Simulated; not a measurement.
# Ga2Se4, a composed functional: a self-consistent calculation at fixed positions

Program: an electronic-structure code (development build), plane waves with its own PAW datasets. The cell is a crystal's, with a point defect. It was generated, and needn't be a real material.

## Input

Lengths are in Å, energies in eV and positions fractional. Keys for the starting density, mixing and convergence are left out.

```yaml
crystal:
  lattice:
    - [3.446948, 2.080791, 4.823922]
    - [3.429038, -2.078284, 0.009216]
    - [3.435452, 2.115457, -4.835645]
  atoms:
    - { symbol: Ga, position: [0.028782, 0.022723, 0.963594] }
    - { symbol: Se, position: [0.481266, 0.011564, 0.472087] }
    - { symbol: Se, position: [0.505135, 0.66434, 0.170632] }
    - { symbol: Se, position: [0.975776, 0.633008, 0.686066] }
    - { symbol: Se, position: [0.000902, 0.391026, 0.308966] }
    - { symbol: Ga, position: [0.499354, 0.351573, 0.756197] }
kpoints:
  mp_grid: { grid: [2, 4, 2], shift: [0, 0, 0] }
magnetization:
  spin_polarized: false
scf:
  occupations: { method: fermi_dirac }
hamiltonian:
  pseudopotentials: { kind: paw }
  xc: { preset: r2scan0, exx: 0.316 }
total_charge: 1
basis:
  ecutwfc: 500
```

## Result

The hybrid ran on the mesh above. Its free energy and density were then corrected to a 3×5×3 mesh, by adding the change that an r2SCAN run showed between the two meshes.

- Free energy: -29493.2942 eV per cell, -4915.5490 eV per atom (its zero depends on the PAW datasets)
- Valence electrons: 89
- k-points at the start of the run: 12
- Spin: not polarised

Electrons near each atom are the smooth valence density's integral over a sphere (radii in Å: Ga 1.40, Se 1.40). The spheres may overlap, only waves up to 11 Å⁻¹ are summed, and the values aren't ionic charges.

| Atom | Electrons |
|---|---|
| Ga 1 | 11.61 |
| Se 2 | 14.78 |
| Se 3 | 14.71 |
| Se 4 | 14.82 |
| Se 5 | 14.62 |
| Ga 6 | 11.56 |

Long-wave Fourier components of the smooth valence density, as its integral over the cell times exp(-iG·r), in electrons:

| h k l | d, Å | Re | Im |
|---|---|---|---|
| 0 0 1 | 5.764 | -6.20 | -1.05 |
| 1 0 0 | 5.735 | -0.17 | -1.25 |
| 1 0 -1 | 4.830 | 7.97 | -6.31 |
| 1 1 0 | 3.707 | -9.84 | -6.28 |
| 0 1 1 | 3.694 | 2.80 | 4.38 |
| 1 0 1 | 3.578 | 4.79 | 3.82 |
| 0 1 0 | 3.559 | -7.64 | 1.54 |
| 1 1 1 | 3.435 | 0.31 | -2.46 |
| 1 0 -2 | 2.942 | -5.32 | -12.0 |
| 2 0 -1 | 2.930 | -1.89 | -6.16 |
| 0 0 2 | 2.882 | -11.9 | -1.20 |
| 1 1 -1 | 2.875 | 53.8 | -11.1 |
| 2 0 0 | 2.868 | 58.2 | 1.72 |
| 1 -1 -1 | 2.856 | -2.05 | 0.31 |

This state isn't known to be the ground state.
